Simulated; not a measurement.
# Dy2Te2, PBE +U: a self-consistent calculation at fixed positions

Program: an electronic-structure code (development build), plane waves with its own PAW datasets. The cell is a known structure type with other elements put in, at an estimated volume. It was generated, and needn't be a real material.

## Input

Lengths are in Å, energies in eV and positions fractional. Keys for the starting density, mixing and convergence are left out.

```yaml
crystal:
  lattice:
    - [6.50565927, 3.25282964, 3.25282964]
    - [3.25282964, 6.50565927, 3.25282964]
    - [3.25282964, 3.25282964, 6.50565927]
  atoms:
    - { symbol: Dy, position: [0.0, 0.0, 0.0], spin: 2.8 }
    - { symbol: Dy, position: [0.5, 0.5, 0.5], spin: -2.8 }
    - { symbol: Te, position: [0.25, 0.25, 0.25] }
    - { symbol: Te, position: [0.75, 0.75, 0.75] }
  symmetry: { detect: false, time_reversal: true }
kpoints:
  mp_grid: { grid: [5, 5, 5], shift: [0.5, 0.5, 0.5] }
magnetization:
  spin_polarized: true
scf:
  occupations: { method: gaussian, width: 0.0114 }
hamiltonian:
  pseudopotentials: { kind: paw }
  xc: pbe
  hubbard:
    projectors: all-electron-ortho-atomic
    sites: [{ species: Dy, l: f, u_eff: 2.54 }]
basis:
  ecutwfc: 420
```

## Result

- Free energy: -35176.0185 eV per cell, -8794.0046 eV per atom (its zero depends on the PAW datasets)
- Energy extrapolated to zero smearing: -35176.0181 eV per cell
- Valence electrons: 72
- k-points at the start of the run: 63
- Spin: collinear
- Total spin moment of the cell: about 0.0 μB

Electrons near each atom are the smooth valence density's integral over a sphere (radii in Å: Dy 1.40, Te 1.40). The spheres may overlap, only waves up to 11 Å⁻¹ are summed, and the values aren't ionic charges. The spin moments are the program's own, from other spheres that don't overlap.

| Atom | Electrons | Spin moment, μB |
|---|---|---|
| Dy 1 | 17.79 | 4.21 |
| Dy 2 | 17.79 | -4.21 |
| Te 3 | 14.24 | 0.00 |
| Te 4 | 14.24 | 0.00 |

Long-wave Fourier components of the smooth valence density, as its integral over the cell times exp(-iG·r), in electrons:

| h k l | d, Å | Re | Im |
|---|---|---|---|
| 2 2 2 | 3.756 | 6.63 | 0.00 |
| 0 1 1 | 3.756 | 6.63 | 0.00 |
| 1 1 0 | 3.756 | 6.62 | 0.00 |
| 1 0 1 | 3.756 | 6.63 | 0.00 |
| 1 2 1 | 3.253 | 47.0 | 0.00 |
| 1 1 2 | 3.253 | 46.9 | 0.00 |
| 2 1 1 | 3.253 | 46.9 | 0.00 |
| 2 3 3 | 2.300 | 34.7 | 0.00 |
| 3 3 2 | 2.300 | 34.7 | 0.00 |
| 3 2 3 | 2.300 | 34.7 | 0.00 |
| 0 1 -1 | 2.300 | 34.7 | 0.00 |
| 1 0 -1 | 2.300 | 34.7 | 0.00 |
| 1 -1 0 | 2.300 | 34.7 | 0.00 |
| 3 4 3 | 1.962 | 5.66 | 0.00 |

This state isn't known to be the ground state. An open f shell has many self-consistent states, and a run often ends in a higher one.
